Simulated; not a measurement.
# As4Te6, a composed functional: a self-consistent calculation at fixed positions

Program: an electronic-structure code (development build), plane waves with its own PAW datasets. The cell is a slab in vacuum. It was generated, and needn't be a real material.

## Input

Lengths are in Å, energies in eV and positions fractional. Keys for the starting density, mixing and convergence are left out.

```yaml
crystal:
  lattice:
    - [4.098536, 0.0, 0.0]
    - [0.068362, -10.0294, 0.0]
    - [0.0, 0.0, 23.01289879]
  atoms:
    - { symbol: As, position: [0.055498, 0.868027, 0.44039307] }
    - { symbol: As, position: [0.636621, 0.155911, 0.49344186] }
    - { symbol: As, position: [0.566592, 0.590735, 0.36935808] }
    - { symbol: As, position: [0.046008, 0.501356, 0.55509126] }
    - { symbol: Te, position: [0.582472, 0.78186, 0.63064193] }
    - { symbol: Te, position: [0.653607, 0.325895, 0.60834927] }
    - { symbol: Te, position: [0.589943, 0.677534, 0.48881192] }
    - { symbol: Te, position: [0.043574, 0.335101, 0.43945249] }
    - { symbol: Te, position: [0.044792, 0.98886, 0.54654516] }
    - { symbol: Te, position: [0.557763, 0.022717, 0.38615493] }
kpoints:
  mp_grid: { grid: [5, 2, 1], shift: [0.0, 0.0, 0.0] }
magnetization:
  spin_polarized: false
scf:
  occupations: { method: fermi_dirac, width: 0.0101 }
  lower_state_search: "off"
hamiltonian:
  pseudopotentials: { kind: paw }
  xc: { exchange: rpbe, correlation: lda }
efield:
  axis: 3
  dipole_correction: true
basis:
  ecutwfc: 420
```

## Result

- Free energy: -61882.6572 eV per cell, -6188.2657 eV per atom (its zero depends on the PAW datasets)
- Energy extrapolated to zero smearing: -61882.6556 eV per cell
- Valence electrons: 156
- k-points at the start of the run: 6
- Spin: not polarised

Electrons near each atom are the smooth valence density's integral over a sphere (radii in Å: As 1.40, Te 1.40). The spheres may overlap, only waves up to 11 Å⁻¹ are summed, and the values aren't ionic charges.

| Atom | Electrons |
|---|---|
| As 1 | 13.79 |
| As 2 | 13.85 |
| As 3 | 13.54 |
| As 4 | 13.64 |
| Te 5 | 13.90 |
| Te 6 | 14.01 |
| Te 7 | 14.02 |
| Te 8 | 13.96 |
| Te 9 | 14.04 |
| Te 10 | 14.04 |

Long-wave Fourier components of the smooth valence density, as its integral over the cell times exp(-iG·r), in electrons:

| h k l | d, Å | Re | Im |
|---|---|---|---|
| 0 0 1 | 23.013 | -133 | -3.13 |
| 0 0 2 | 11.506 | 78.3 | 5.43 |
| 0 1 0 | 10.029 | 2.94 | 7.40 |
| 0 1 1 | 9.194 | -2.75 | -7.94 |
| 0 1 -1 | 9.194 | -4.78 | 0.31 |
| 0 0 3 | 7.671 | -19.7 | -6.25 |
| 0 1 2 | 7.561 | 3.02 | 4.34 |
| 0 1 -2 | 7.561 | 7.94 | -11.8 |
| 0 1 3 | 6.093 | -2.70 | -2.21 |
| 0 1 -3 | 6.093 | -10.3 | 19.0 |
| 0 0 4 | 5.753 | -16.5 | 5.49 |
| 0 2 0 | 5.015 | 3.69 | 4.00 |
| 0 1 4 | 4.990 | 1.91 | 4.19 |
| 0 1 -4 | 4.990 | 9.51 | -15.9 |

This state isn't known to be the ground state.
